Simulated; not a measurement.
# Hg2Se2La2Ge4Al2, a composed functional: a self-consistent calculation at fixed positions

Program: an electronic-structure code (development build), plane waves with its own PAW datasets. The cell is a stack of two films. It was generated, and needn't be a real material.

## Input

Lengths are in Å, energies in eV and positions fractional. Keys for the starting density, mixing and convergence are left out.

```yaml
crystal:
  lattice:
    - [4.253871, -0.027947, -0.030815]
    - [2.102731, 3.591292, -0.030365]
    - [-0.13859, -0.077676, 18.880113]
  atoms:
    - { symbol: Hg, position: [0.568497, 0.919768, 0.066265] }
    - { symbol: Hg, position: [0.9665, 0.190621, 0.250604] }
    - { symbol: Se, position: [0.872513, 0.221641, 0.111029] }
    - { symbol: Se, position: [0.293712, 0.490631, 0.269075] }
    - { symbol: La, position: [0.19997, 0.252555, 0.538685] }
    - { symbol: La, position: [0.324189, 0.155746, 0.929411] }
    - { symbol: Ge, position: [0.602159, 0.590712, 0.442778] }
    - { symbol: Ge, position: [0.843259, 0.911896, 0.448663] }
    - { symbol: Ge, position: [0.571618, 0.590923, 0.657423] }
    - { symbol: Ge, position: [0.95848, 0.886215, 0.823237] }
    - { symbol: Al, position: [0.586557, 0.549148, 0.797733] }
    - { symbol: Al, position: [0.87736, 0.956685, 0.682927] }
kpoints:
  mp_grid: { grid: [5, 5, 1], shift: [0.0, 0.5, 0.0] }
magnetization:
  spin_polarized: false
scf:
  occupations: { method: fermi_dirac }
  lower_state_search: "off"
hamiltonian:
  pseudopotentials: { kind: paw }
  xc: { exchange: { pbe: 0.75, rpbe: 0.25 }, correlation: lda }
basis:
  ecutwfc: 420
```

## Result

- Free energy: -69904.9457 eV per cell, -5825.4121 eV per atom (its zero depends on the PAW datasets)
- Energy extrapolated to zero smearing: -69904.8433 eV per cell
- Valence electrons: 156
- k-points at the start of the run: 13
- Spin: not polarised

Electrons near each atom are the smooth valence density's integral over a sphere (radii in Å: Hg 1.40, Se 1.40, La 1.40, Ge 1.40, Al 1.40). The spheres may overlap, only waves up to 11 Å⁻¹ are summed, and the values aren't ionic charges.

| Atom | Electrons |
|---|---|
| Hg 1 | 18.86 |
| Hg 2 | 18.86 |
| Se 3 | 15.24 |
| Se 4 | 15.34 |
| La 5 | 8.36 |
| La 6 | 8.30 |
| Ge 7 | 13.44 |
| Ge 8 | 13.46 |
| Ge 9 | 13.27 |
| Ge 10 | 13.30 |
| Al 11 | 2.22 |
| Al 12 | 2.22 |

Long-wave Fourier components of the smooth valence density, as its integral over the cell times exp(-iG·r), in electrons:

| h k l | d, Å | Re | Im |
|---|---|---|---|
| 0 0 1 | 18.878 | -0.40 | -26.4 |
| 0 0 2 | 9.439 | -0.12 | -7.54 |
| 0 0 3 | 6.293 | -13.5 | -7.99 |
| 0 0 4 | 4.720 | 10.5 | -6.06 |
| 0 0 5 | 3.776 | -22.9 | -63.8 |
| 1 0 0 | 3.685 | 3.27 | 20.2 |
| 1 1 0 | 3.642 | 12.8 | -9.66 |
| 1 0 -1 | 3.622 | 2.87 | 7.53 |
| 1 0 1 | 3.611 | 3.11 | -11.1 |
| 0 1 0 | 3.605 | 9.71 | -3.75 |
| 1 1 -1 | 3.587 | -5.03 | 5.95 |
| 1 1 1 | 3.565 | -14.3 | -3.79 |
| 0 1 -1 | 3.546 | 48.2 | -13.9 |
| 0 1 1 | 3.535 | 1.36 | -10.5 |

This state isn't known to be the ground state.
